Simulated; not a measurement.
# COH4, r2SCAN: a self-consistent calculation at fixed positions

Program: an electronic-structure code (development build), plane waves with its own PAW datasets. The system is an isolated atom, molecule or cluster in a periodic box.

## Input

Lengths are in Å, energies in eV and positions fractional. Keys for the starting density, mixing and convergence are left out.

```yaml
crystal:
  lattice:
    - [13.125202, 0.0, 0.0]
    - [0.0, 13.807681, 0.0]
    - [0.0, 0.0, 13.27581]
  atoms:
    - { symbol: C, position: [0.518326485, 0.552053806, 0.497846736] }
    - { symbol: O, position: [0.532398367, 0.455910103, 0.513267836] }
    - { symbol: H, position: [0.563251889, 0.584839251, 0.568206593] }
    - { symbol: H, position: [0.543459558, 0.574366727, 0.431793407] }
    - { symbol: H, position: [0.436748111, 0.562461185, 0.510176193] }
    - { symbol: H, position: [0.492286465, 0.415160749, 0.477556142] }
kpoints:
  mp_grid: { grid: [1, 1, 1], shift: [0.0, 0.0, 0.0] }
magnetization:
  spin_polarized: false
scf:
  occupations: { method: fermi_dirac }
  lower_state_search: "off"
hamiltonian:
  pseudopotentials: { kind: paw }
  xc: r2scan
basis:
  ecutwfc: 500
```

## Result

- Free energy: -883.1464 eV per cell, -147.1911 eV per atom (its zero depends on the PAW datasets)
- Energy extrapolated to zero smearing: -883.1464 eV per cell
- Valence electrons: 14
- k-points at the start of the run: 1
- Spin: not polarised

Electrons near each atom are the smooth valence density's integral over a sphere (radii in Å: C 1.06, O 0.95, H 0.66). The spheres may overlap, only waves up to 11 Å⁻¹ are summed, and the values aren't ionic charges.

| Atom | Electrons |
|---|---|
| C 1 | 4.95 |
| O 2 | 6.14 |
| H 3 | 0.78 |
| H 4 | 1.04 |
| H 5 | 0.89 |
| H 6 | 1.24 |

Long-wave Fourier components of the smooth valence density, as its integral over the cell times exp(-iG·r), in electrons:

| h k l | d, Å | Re | Im |
|---|---|---|---|
| 0 1 0 | 13.808 | -12.9 | 0.42 |
| 0 0 1 | 13.276 | -13.5 | 0.46 |
| 1 0 0 | 13.125 | -13.3 | 1.95 |
| 0 1 1 | 9.570 | 12.5 | -0.76 |
| 0 1 -1 | 9.570 | 12.3 | 0.09 |
| 1 1 0 | 9.513 | 12.3 | -2.15 |
| 1 -1 0 | 9.513 | 12.2 | -1.43 |
| 1 0 1 | 9.334 | 12.7 | -2.27 |
| 1 0 -1 | 9.334 | 13.0 | -1.43 |
| 1 1 1 | 7.733 | -11.9 | 2.39 |
| 1 1 -1 | 7.733 | -11.9 | 1.58 |
| 1 -1 1 | 7.733 | -11.5 | 1.81 |
| 1 -1 -1 | 7.733 | -11.9 | 1.05 |
| 0 2 0 | 6.904 | 9.79 | -0.55 |

This state isn't known to be the ground state.
